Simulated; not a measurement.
# Mn2CrF6, r2SCAN: a self-consistent calculation at fixed positions

Program: an electronic-structure code (development build), plane waves with its own PAW datasets. The cell is a known structure type with other elements put in, at an estimated volume. It was generated, and needn't be a real material.

## Input

Lengths are in Å, energies in eV and positions fractional. Keys for the starting density, mixing and convergence are left out.

```yaml
crystal:
  lattice:
    - [2.48335234, 4.30129081, 0.0]
    - [-2.48335234, 4.30129081, 0.0]
    - [0.0, 0.0, 4.0384678]
  atoms:
    - { symbol: Mn, position: [0.33333, 0.33334, 0.69254] }
    - { symbol: Mn, position: [0.66667, 0.66666, 0.30746] }
    - { symbol: Cr, position: [0.0, 0.0, 0.0] }
    - { symbol: F, position: [0.15549, 0.1555, 0.22237] }
    - { symbol: F, position: [0.68901, 0.15549, 0.22237] }
    - { symbol: F, position: [0.1555, 0.68901, 0.22237] }
    - { symbol: F, position: [0.31099, 0.8445, 0.77763] }
    - { symbol: F, position: [0.8445, 0.84451, 0.77763] }
    - { symbol: F, position: [0.84451, 0.31099, 0.77763] }
kpoints:
  mp_grid: { grid: [4, 4, 5], shift: [0.0, 0.0, 0.0] }
magnetization:
  spin_polarized: false
scf:
  occupations: { method: cold, width: 0.0107 }
  lower_state_search: "off"
hamiltonian:
  pseudopotentials: { kind: paw }
  xc: r2scan
basis:
  ecutwfc: 500
```

## Result

- Free energy: -16034.7106 eV per cell, -1781.6345 eV per atom (its zero depends on the PAW datasets)
- Energy extrapolated to zero smearing: -16034.7108 eV per cell
- Valence electrons: 86
- k-points at the start of the run: 14
- Spin: not polarised

Electrons near each atom are the smooth valence density's integral over a sphere (radii in Å: Mn 1.40, Cr 1.40, F 0.96). The spheres may overlap, only waves up to 11 Å⁻¹ are summed, and the values aren't ionic charges.

| Atom | Electrons |
|---|---|
| Mn 1 | 13.86 |
| Mn 2 | 13.86 |
| Cr 3 | 20.66 |
| F 4 | 6.94 |
| F 5 | 6.94 |
| F 6 | 6.94 |
| F 7 | 6.94 |
| F 8 | 6.94 |
| F 9 | 6.94 |

Long-wave Fourier components of the smooth valence density, as its integral over the cell times exp(-iG·r), in electrons:

| h k l | d, Å | Re | Im |
|---|---|---|---|
| 1 1 0 | 4.301 | 8.13 | 0.00 |
| 0 1 0 | 4.301 | 8.13 | 0.00 |
| 1 0 0 | 4.301 | 8.13 | 0.00 |
| 0 0 1 | 4.038 | 8.67 | 0.00 |
| 0 1 1 | 2.944 | 23.2 | 0.00 |
| 0 1 -1 | 2.944 | 5.25 | 0.00 |
| 1 0 1 | 2.944 | 23.2 | 0.00 |
| 1 0 -1 | 2.944 | 5.25 | 0.00 |
| 1 1 1 | 2.944 | 5.25 | 0.00 |
| 1 1 -1 | 2.944 | 23.2 | 0.00 |
| 1 2 0 | 2.483 | 17.3 | 0.00 |
| 1 -1 0 | 2.483 | 17.3 | 0.00 |
| 2 1 0 | 2.483 | 17.3 | 0.00 |
| 2 2 0 | 2.151 | -13.6 | 0.00 |

This state isn't known to be the ground state.
